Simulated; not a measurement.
# Ir2CSi2Ag, PBE0: a self-consistent calculation at fixed positions

Program: an electronic-structure code (development build), plane waves with its own PAW datasets. The cell is a known structure type with other elements put in, then strained and with its atoms displaced. It was generated, and needn't be a real material.

## Input

Lengths are in Å, energies in eV and positions fractional. Keys for the starting density, mixing and convergence are left out.

```yaml
crystal:
  lattice:
    - [-0.040719, 4.001985, -0.025657]
    - [3.967201, -0.040719, 0.008485]
    - [1.951825, 2.015153, -5.367806]
  atoms:
    - { symbol: Ir, position: [0.762562, 0.242708, 0.49545], spin: 1.0 }
    - { symbol: Ir, position: [0.261315, 0.710879, 0.504765], spin: 1.0 }
    - { symbol: C, position: [0.028841, 0.993978, 0.99575] }
    - { symbol: Si, position: [0.169028, 0.136485, 0.721594] }
    - { symbol: Si, position: [0.840136, 0.866096, 0.300691] }
    - { symbol: Ag, position: [0.506599, 0.525298, 0.008928] }
kpoints:
  mp_grid: { grid: [3, 3, 2], shift: [0, 0, 0] }
magnetization:
  spin_polarized: true
scf:
  occupations: { method: fermi_dirac }
hamiltonian:
  pseudopotentials: { kind: paw }
  xc: pbe0
basis:
  ecutwfc: 420
```

## Result

The hybrid ran on the mesh above. Its free energy and density were then corrected to a 5×5×4 mesh, by adding the change that a PBE run showed between the two meshes.

- Free energy: -32982.3381 eV per cell, -5497.0564 eV per atom (its zero depends on the PAW datasets)
- Valence electrons: 65
- k-points at the start of the run: 10
- Spin: collinear
- Total spin moment of the cell: about 0.7 μB

Electrons near each atom are the smooth valence density's integral over a sphere (radii in Å: Ir 1.40, C 1.06, Si 1.40, Ag 1.40). The spheres may overlap, only waves up to 11 Å⁻¹ are summed, and the values aren't ionic charges. The spin moments are the program's own, from other spheres that don't overlap.

| Atom | Electrons | Spin moment, μB |
|---|---|---|
| Ir 1 | 16.57 | 0.08 |
| Ir 2 | 16.56 | 0.09 |
| C 3 | 4.36 | 0.17 |
| Si 4 | 5.53 | 0.00 |
| Si 5 | 5.36 | 0.00 |
| Ag 6 | 17.83 | 0.05 |

Long-wave Fourier components of the smooth valence density, as its integral over the cell times exp(-iG·r), in electrons:

| h k l | d, Å | Re | Im |
|---|---|---|---|
| 0 0 1 | 5.359 | -9.83 | -0.72 |
| 1 0 1 | 3.764 | -8.33 | 0.65 |
| 1 0 0 | 3.733 | -9.65 | 0.00 |
| 0 1 0 | 3.725 | -11.3 | 2.02 |
| 0 1 1 | 3.715 | -7.47 | 3.37 |
| 1 -1 0 | 2.846 | -2.19 | 5.10 |
| 1 1 1 | 2.789 | -2.83 | -4.87 |
| 1 0 2 | 2.682 | -11.6 | 1.85 |
| 0 0 2 | 2.679 | 30.0 | -0.95 |
| 0 1 -1 | 2.660 | -8.36 | 1.42 |
| 0 1 2 | 2.649 | -10.9 | 3.43 |
| 1 0 -1 | 2.648 | -11.3 | -0.66 |
| 1 -1 1 | 2.526 | 28.8 | -3.30 |
| 1 -1 -1 | 2.501 | 28.0 | -2.22 |

This state isn't known to be the ground state.
